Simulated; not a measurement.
# B4Se8, a composed functional: a self-consistent calculation at fixed positions

Program: an electronic-structure code (development build), plane waves with its own PAW datasets. The cell is a known structure type with other elements put in, then strained and with its atoms displaced. It was generated, and needn't be a real material.

## Input

Lengths are in Å, energies in eV and positions fractional. Keys for the starting density, mixing and convergence are left out.

```yaml
crystal:
  lattice:
    - [6.016027, 0.00443, 0.000281]
    - [0.00443, 6.008851, -0.001421]
    - [0.000281, -0.001421, 6.014334]
  atoms:
    - { symbol: B, position: [0.99108, 0.009591, 0.022487] }
    - { symbol: B, position: [0.487344, 0.988599, 0.491302] }
    - { symbol: B, position: [0.509922, 0.500952, 0.008009] }
    - { symbol: B, position: [0.004706, 0.510778, 0.511091] }
    - { symbol: Se, position: [0.374256, 0.361342, 0.375866] }
    - { symbol: Se, position: [0.145421, 0.633997, 0.886216] }
    - { symbol: Se, position: [0.87996, 0.118753, 0.612288] }
    - { symbol: Se, position: [0.621773, 0.885628, 0.111588] }
    - { symbol: Se, position: [0.615298, 0.62748, 0.629743] }
    - { symbol: Se, position: [0.862613, 0.35316, 0.128751] }
    - { symbol: Se, position: [0.126838, 0.89197, 0.39494] }
    - { symbol: Se, position: [0.373264, 0.11279, 0.87394] }
kpoints:
  mp_grid: { grid: [3, 3, 3], shift: [0.0, 0.5, 0.0] }
magnetization:
  spin_polarized: false
scf:
  occupations: { method: gaussian, width: 0.1063 }
  lower_state_search: "off"
hamiltonian:
  pseudopotentials: { kind: paw }
  xc: { exchange: { rpbe: 0.81, b88: 0.19 }, correlation: pbe }
basis:
  ecutwfc: 420
```

## Result

- Free energy: -44425.6956 eV per cell, -3702.1413 eV per atom (its zero depends on the PAW datasets)
- Energy extrapolated to zero smearing: -44425.6699 eV per cell
- Valence electrons: 140
- k-points at the start of the run: 14
- Spin: not polarised

Electrons near each atom are the smooth valence density's integral over a sphere (radii in Å: B 1.15, Se 1.40). The spheres may overlap, only waves up to 11 Å⁻¹ are summed, and the values aren't ionic charges.

| Atom | Electrons |
|---|---|
| B 1 | 2.26 |
| B 2 | 2.27 |
| B 3 | 2.23 |
| B 4 | 2.16 |
| Se 5 | 14.87 |
| Se 6 | 14.83 |
| Se 7 | 14.91 |
| Se 8 | 14.93 |
| Se 9 | 14.86 |
| Se 10 | 14.90 |
| Se 11 | 14.97 |
| Se 12 | 14.89 |

Long-wave Fourier components of the smooth valence density, as its integral over the cell times exp(-iG·r), in electrons:

| h k l | d, Å | Re | Im |
|---|---|---|---|
| 1 0 0 | 6.016 | -2.60 | -1.87 |
| 0 0 1 | 6.014 | -0.51 | 0.46 |
| 0 1 0 | 6.009 | 5.84 | -1.85 |
| 1 1 0 | 4.255 | 4.54 | -2.13 |
| 1 0 1 | 4.254 | -0.74 | -0.32 |
| 1 0 -1 | 4.253 | -4.98 | 2.33 |
| 0 1 -1 | 4.252 | 4.76 | 1.72 |
| 0 1 1 | 4.250 | -6.13 | 0.96 |
| 1 -1 0 | 4.248 | 0.06 | 1.68 |
| 1 1 -1 | 3.474 | -26.5 | 1.08 |
| 1 1 1 | 3.473 | -24.4 | 1.35 |
| 1 -1 1 | 3.471 | -30.2 | 3.09 |
| 1 -1 -1 | 3.469 | -29.8 | 1.56 |
| 2 0 0 | 3.008 | 2.38 | 0.40 |

This state isn't known to be the ground state.
